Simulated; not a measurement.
# Ho3GaO, PBE: a self-consistent calculation at fixed positions

Program: an electronic-structure code (development build), plane waves with its own PAW datasets. The cell is a known structure type with other elements put in, then strained and with its atoms displaced. It was generated, and needn't be a real material.

## Input

Lengths are in Å, energies in eV and positions fractional. Keys for the starting density, mixing and convergence are left out.

```yaml
crystal:
  lattice:
    - [4.886177, 0.019261, -0.057048]
    - [0.019261, 4.895774, -0.010896]
    - [-0.057048, -0.010896, 4.931178]
  atoms:
    - { symbol: Ho, position: [0.998258, 0.508806, 0.496599] }
    - { symbol: Ho, position: [0.505908, 0.996894, 0.506946] }
    - { symbol: Ho, position: [0.489841, 0.504095, 0.012364] }
    - { symbol: Ga, position: [0.497018, 0.503498, 0.504314] }
    - { symbol: O, position: [0.008517, 0.009317, 0.00192] }
kpoints:
  mp_grid: { grid: [4, 4, 4], shift: [0.5, 0.5, 0.0] }
magnetization:
  spin_polarized: false
scf:
  occupations: { method: fermi_dirac }
  lower_state_search: "off"
hamiltonian:
  pseudopotentials: { kind: paw }
  xc: pbe
basis:
  ecutwfc: 420
```

## Result

- Free energy: -38296.3957 eV per cell, -7659.2791 eV per atom (its zero depends on the PAW datasets)
- Energy extrapolated to zero smearing: -38295.4242 eV per cell
- Valence electrons: 82
- k-points at the start of the run: 32
- Spin: not polarised

Electrons near each atom are the smooth valence density's integral over a sphere (radii in Å: Ho 1.40, Ga 1.40, O 0.95). The spheres may overlap, only waves up to 11 Å⁻¹ are summed, and the values aren't ionic charges.

| Atom | Electrons |
|---|---|
| Ho 1 | 19.22 |
| Ho 2 | 19.22 |
| Ho 3 | 19.20 |
| Ga 4 | 13.24 |
| O 5 | 5.30 |

Long-wave Fourier components of the smooth valence density, as its integral over the cell times exp(-iG·r), in electrons:

| h k l | d, Å | Re | Im |
|---|---|---|---|
| 0 0 1 | 4.930 | -23.3 | -0.73 |
| 0 1 0 | 4.896 | -23.1 | 1.68 |
| 1 0 0 | 4.885 | -23.1 | -0.78 |
| 1 0 -1 | 3.511 | 0.28 | -1.61 |
| 0 1 -1 | 3.481 | 0.15 | -3.05 |
| 1 1 0 | 3.472 | 0.13 | 0.89 |
| 0 1 1 | 3.466 | 0.21 | 0.54 |
| 1 -1 0 | 3.445 | 0.16 | 1.63 |
| 1 0 1 | 3.430 | 0.13 | -1.85 |
| 1 1 -1 | 2.865 | 34.9 | 0.37 |
| 1 -1 -1 | 2.841 | 34.7 | 2.08 |
| 1 1 1 | 2.813 | 34.5 | -1.88 |
| 1 -1 1 | 2.806 | 34.4 | -0.17 |
| 0 0 2 | 2.465 | 46.7 | -2.81 |

This state isn't known to be the ground state.
